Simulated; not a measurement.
# Ge2O6Li4, PBE: a self-consistent calculation at fixed positions

Program: an electronic-structure code (development build), plane waves with its own PAW datasets. The cell is strained, with displaced atoms. It was generated, and needn't be a real material.

## Input

Lengths are in Å, energies in eV and positions fractional. Keys for the starting density, mixing and convergence are left out.

```yaml
crystal:
  lattice:
    - [-0.016891, 5.414384, 0.05633]
    - [4.802122, -2.722037, -0.000881]
    - [-0.027431, -0.049773, -4.848798]
  atoms:
    - { symbol: Ge, position: [0.168955, 0.98716, 0.492815] }
    - { symbol: Ge, position: [0.826175, 0.000859, 0.001105] }
    - { symbol: O, position: [0.135339, 0.003718, 0.126167] }
    - { symbol: O, position: [0.866418, 0.993029, 0.634027] }
    - { symbol: Li, position: [0.519518, 0.345054, 0.971592] }
    - { symbol: Li, position: [0.485124, 0.657967, 0.487544] }
    - { symbol: Li, position: [0.165949, 0.653935, 0.990484] }
    - { symbol: Li, position: [0.821825, 0.355921, 0.480219] }
    - { symbol: O, position: [0.45594, 0.298273, 0.590265] }
    - { symbol: O, position: [0.53719, 0.700144, 0.086117] }
    - { symbol: O, position: [0.162839, 0.693997, 0.588028] }
    - { symbol: O, position: [0.826117, 0.300799, 0.0909] }
kpoints:
  mp_grid: { grid: [4, 4, 4], shift: [0.5, 0.5, 0.5] }
magnetization:
  spin_polarized: false
scf:
  occupations: { method: fermi_dirac }
  lower_state_search: "off"
hamiltonian:
  pseudopotentials: { kind: paw }
  xc: pbe
basis:
  ecutwfc: 420
```

## Result

- Free energy: -12821.7014 eV per cell, -1068.4751 eV per atom (its zero depends on the PAW datasets)
- Energy extrapolated to zero smearing: -12821.7014 eV per cell
- Valence electrons: 76
- k-points at the start of the run: 32
- Spin: not polarised

Electrons near each atom are the smooth valence density's integral over a sphere (radii in Å: Ge 1.40, O 0.95, Li 1.40). The spheres may overlap, only waves up to 11 Å⁻¹ are summed, and the values aren't ionic charges.

| Atom | Electrons |
|---|---|
| Ge 1 | 15.32 |
| Ge 2 | 15.33 |
| O 3 | 5.85 |
| O 4 | 5.82 |
| Li 5 | 3.79 |
| Li 6 | 3.57 |
| Li 7 | 3.51 |
| Li 8 | 3.62 |
| O 9 | 5.81 |
| O 10 | 5.82 |
| O 11 | 5.84 |
| O 12 | 5.81 |

Long-wave Fourier components of the smooth valence density, as the integral over the cell of the density times exp(-iG·r), in electrons:

| h k l | d, Å | Re | Im |
|---|---|---|---|
| 0 0 1 | 4.848 | 0.20 | -0.28 |
| 0 1 0 | 4.793 | 21.5 | 0.98 |
| 1 -1 0 | 4.727 | 10.1 | -0.76 |
| 1 0 0 | 4.701 | 10.3 | 0.24 |
| 0 1 -1 | 3.428 | 0.47 | -0.61 |
| 1 0 -1 | 3.415 | -0.95 | 19.4 |
| 1 -1 -1 | 3.406 | 0.05 | 18.5 |
| 0 1 1 | 3.389 | 0.29 | -1.50 |
| 1 -1 1 | 3.363 | 0.55 | 19.2 |
| 1 0 1 | 3.336 | 0.15 | 18.6 |
| 1 -2 0 | 2.760 | 24.5 | -0.27 |
| 1 1 0 | 2.744 | 24.7 | 0.80 |
| 2 -1 0 | 2.707 | -25.4 | -0.54 |
| 0 0 2 | 2.424 | 29.6 | -19.4 |

This state isn't known to be the ground state.
